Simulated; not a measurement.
# Ni3Se2, a composed functional: a self-consistent calculation at fixed positions

Program: an electronic-structure code (development build), plane waves with its own PAW datasets. The cell is strained, with displaced atoms. It was generated, and needn't be a real material.

## Input

Lengths are in Å, energies in eV and positions fractional. Keys for the starting density, mixing and convergence are left out.

```yaml
crystal:
  lattice:
    - [4.439568, -0.08631, -0.009209]
    - [-0.118849, 4.204393, -0.124919]
    - [-0.041113, -0.155392, 4.392317]
  atoms:
    - { symbol: Ni, position: [0.004297, 0.239795, 0.751142] }
    - { symbol: Ni, position: [0.7583, 0.999027, 0.264859] }
    - { symbol: Ni, position: [0.237232, 0.747832, 0.990777] }
    - { symbol: Se, position: [0.261331, 0.251753, 0.267474] }
    - { symbol: Se, position: [0.742453, 0.750154, 0.738069] }
kpoints:
  mp_grid: { grid: [3, 3, 3], shift: [0, 0, 0] }
magnetization:
  spin_polarized: false
scf:
  occupations: { method: fermi_dirac }
hamiltonian:
  pseudopotentials: { kind: paw }
  xc:
    exchange: pbe
    correlation: pbe
    exx: { coeff: 0.135, omega: 0.303 }
basis:
  ecutwfc: 420
```

## Result

The hybrid ran on the mesh above. Its free energy and density were then corrected to a 4×4×4 mesh, by adding the change that a PBE run showed between the two meshes.

- Free energy: -28456.5304 eV per cell, -5691.3061 eV per atom (its zero depends on the PAW datasets)
- Valence electrons: 86
- k-points at the start of the run: 14
- Spin: not polarised

Electrons near each atom are the smooth valence density's integral over a sphere (radii in Å: Ni 1.38, Se 1.40). The spheres may overlap, only waves up to 11 Å⁻¹ are summed, and the values aren't ionic charges.

| Atom | Electrons |
|---|---|
| Ni 1 | 17.81 |
| Ni 2 | 17.68 |
| Ni 3 | 17.73 |
| Se 4 | 15.15 |
| Se 5 | 15.19 |

Long-wave Fourier components of the smooth valence density, as its integral over the cell times exp(-iG·r), in electrons:

| h k l | d, Å | Re | Im |
|---|---|---|---|
| 1 0 0 | 4.435 | 16.2 | -0.38 |
| 0 0 1 | 4.386 | 11.8 | 1.02 |
| 0 1 0 | 4.194 | 16.1 | 0.12 |
| 1 0 -1 | 3.140 | 8.36 | -28.3 |
| 0 1 -1 | 3.135 | 7.49 | 27.0 |
| 1 -1 0 | 3.124 | 10.4 | 26.6 |
| 1 0 1 | 3.097 | -5.75 | -1.26 |
| 1 1 0 | 2.976 | -6.80 | 1.65 |
| 0 1 1 | 2.937 | -9.89 | 1.30 |
| 1 -1 1 | 2.592 | -15.4 | -2.19 |
| 1 1 -1 | 2.529 | -11.9 | -0.70 |
| 1 -1 -1 | 2.499 | -13.1 | -1.62 |
| 1 1 1 | 2.401 | 38.7 | 0.41 |
| 2 0 0 | 2.217 | -28.2 | -0.83 |

This state isn't known to be the ground state.
